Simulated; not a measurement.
# B2Pt5Na2, PBEsol: a self-consistent calculation at fixed positions

Program: an electronic-structure code (development build), plane waves with its own PAW datasets. The cell is a crystal's, with a point defect. It was generated, and needn't be a real material.

## Input

Lengths are in Å, energies in eV and positions fractional. Keys for the starting density, mixing and convergence are left out.

```yaml
crystal:
  lattice:
    - [2.783902, 4.646361, 0.037682]
    - [-2.627871, 4.556277, -0.013134]
    - [0.050421, 0.014063, 5.489043]
  atoms:
    - { symbol: B, position: [0.331939, 0.335608, 0.517413] }
    - { symbol: B, position: [0.668965, 0.657507, 0.502194] }
    - { symbol: Pt, position: [0.542204, 0.957072, 0.250385] }
    - { symbol: Pt, position: [0.99313, 0.478967, 0.207578] }
    - { symbol: Pt, position: [0.003948, 0.500444, 0.741986] }
    - { symbol: Pt, position: [0.518684, 0.994247, 0.756142] }
    - { symbol: Pt, position: [0.525024, 0.503529, 0.787005] }
    - { symbol: Na, position: [0.993704, 0.99509, 0.994131] }
    - { symbol: Na, position: [0.989727, 0.007474, 0.492872] }
kpoints:
  mp_grid: { grid: [4, 4, 4], shift: [0.5, 0.5, 0.5] }
magnetization:
  spin_polarized: false
scf:
  occupations: { method: fermi_dirac }
  lower_state_search: "off"
hamiltonian:
  pseudopotentials: { kind: paw }
  xc: pbesol
basis:
  ecutwfc: 420
```

## Result

- Free energy: -65177.5004 eV per cell, -7241.9445 eV per atom (its zero depends on the PAW datasets)
- Energy extrapolated to zero smearing: -65177.4515 eV per cell
- Valence electrons: 114
- k-points at the start of the run: 32
- Spin: not polarised

Electrons near each atom are the smooth valence density's integral over a sphere (radii in Å: B 1.15, Pt 1.40, Na 1.40). The spheres may overlap, only waves up to 11 Å⁻¹ are summed, and the values aren't ionic charges.

| Atom | Electrons |
|---|---|
| B 1 | 3.16 |
| B 2 | 3.49 |
| Pt 3 | 17.25 |
| Pt 4 | 17.13 |
| Pt 5 | 17.48 |
| Pt 6 | 17.41 |
| Pt 7 | 17.21 |
| Na 8 | 8.55 |
| Na 9 | 8.46 |

Long-wave Fourier components of the smooth valence density, as its integral over the cell times exp(-iG·r), in electrons:

| h k l | d, Å | Re | Im |
|---|---|---|---|
| 0 0 1 | 5.488 | 2.70 | 15.6 |
| 1 0 0 | 4.732 | -0.38 | 8.87 |
| 1 1 0 | 4.599 | -29.7 | -2.94 |
| 0 1 0 | 4.596 | -1.62 | 2.62 |
| 1 0 1 | 3.617 | 2.02 | -11.7 |
| 1 0 -1 | 3.551 | 0.17 | 12.4 |
| 0 1 -1 | 3.547 | -4.33 | 12.5 |
| 1 1 1 | 3.534 | -0.12 | 10.6 |
| 1 1 -1 | 3.517 | 2.88 | -11.8 |
| 0 1 1 | 3.501 | -2.11 | -11.9 |
| 0 0 2 | 2.744 | -32.1 | -0.15 |
| 2 1 0 | 2.707 | 5.13 | -1.50 |
| 1 -1 0 | 2.704 | -13.1 | 7.00 |
| 1 2 0 | 2.630 | 4.99 | 2.82 |

This state isn't known to be the ground state.
